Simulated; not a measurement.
# Ho2Ni2Fe8, a composed functional: a self-consistent calculation at fixed positions

Program: an electronic-structure code (development build), plane waves with its own PAW datasets. The cell is a known structure type with other elements put in, at an estimated volume. It was generated, and needn't be a real material.

## Input

Lengths are in Å, energies in eV and positions fractional. Keys for the starting density, mixing and convergence are left out.

```yaml
crystal:
  lattice:
    - [5.158866, 0.0, 0.0]
    - [-2.579433, 4.467713, 0.0]
    - [0.0, 0.0, 7.159682]
  atoms:
    - { symbol: Ho, position: [0.0, 0.0, 0.0] }
    - { symbol: Ni, position: [0.3333, 0.6667, 0.5] }
    - { symbol: Ni, position: [0.6666, 0.3333, 0.5] }
    - { symbol: Fe, position: [0.5, 0.0, 0.285] }
    - { symbol: Fe, position: [0.5, 0.5, 0.285] }
    - { symbol: Fe, position: [0.0, 0.5, 0.285] }
    - { symbol: Fe, position: [0.0, 0.5, 0.715] }
    - { symbol: Fe, position: [0.5, 0.5, 0.715] }
    - { symbol: Fe, position: [0.5, 0.0, 0.715] }
    - { symbol: Ho, position: [0.0, 0.0, 0.5] }
    - { symbol: Fe, position: [0.3333, 0.6667, 0.0] }
    - { symbol: Fe, position: [0.6666, 0.3333, 0.0] }
kpoints:
  mp_grid: { grid: [4, 4, 3], shift: [0.0, 0.0, 0.5] }
magnetization:
  spin_polarized: false
scf:
  occupations: { method: fermi_dirac, width: 0.0626 }
  lower_state_search: "off"
hamiltonian:
  pseudopotentials: { kind: paw }
  xc:
    exchange: { pbe: { weight: 1.0, kappa: 0.904, mu: 0.126 } }
    correlation: lyp
basis:
  ecutwfc: 420
```

## Result

- Free energy: -69541.4270 eV per cell, -5795.1189 eV per atom (its zero depends on the PAW datasets)
- Energy extrapolated to zero smearing: -69540.9607 eV per cell
- Valence electrons: 206
- k-points at the start of the run: 14
- Spin: not polarised

Electrons near each atom are the smooth valence density's integral over a sphere (radii in Å: Ho 1.40, Ni 1.38, Fe 1.40). The spheres may overlap, only waves up to 11 Å⁻¹ are summed, and the values aren't ionic charges.

| Atom | Electrons |
|---|---|
| Ho 1 | 18.93 |
| Ni 2 | 18.95 |
| Ni 3 | 18.95 |
| Fe 4 | 16.21 |
| Fe 5 | 16.21 |
| Fe 6 | 16.21 |
| Fe 7 | 16.21 |
| Fe 8 | 16.21 |
| Fe 9 | 16.21 |
| Ho 10 | 19.10 |
| Fe 11 | 15.68 |
| Fe 12 | 15.68 |

Long-wave Fourier components of the smooth valence density, as its integral over the cell times exp(-iG·r), in electrons:

| h k l | d, Å | Re | Im |
|---|---|---|---|
| 0 0 1 | 7.160 | -23.7 | 0.00 |
| 0 1 0 | 4.468 | -22.9 | 0.00 |
| 1 0 0 | 4.468 | -22.9 | -0.01 |
| 1 -1 0 | 4.468 | -22.9 | -0.01 |
| 0 1 1 | 3.790 | 7.68 | 0.00 |
| 0 1 -1 | 3.790 | 7.68 | 0.00 |
| 1 0 1 | 3.790 | 7.68 | 0.00 |
| 1 0 -1 | 3.790 | 7.68 | 0.00 |
| 1 -1 1 | 3.790 | 7.68 | 0.00 |
| 1 -1 -1 | 3.790 | 7.68 | 0.00 |
| 0 0 2 | 3.580 | 16.6 | 0.00 |
| 0 1 2 | 2.794 | 21.6 | 0.00 |
| 0 1 -2 | 2.794 | 21.6 | 0.00 |
| 1 0 2 | 2.794 | 21.6 | -0.01 |

This state isn't known to be the ground state.
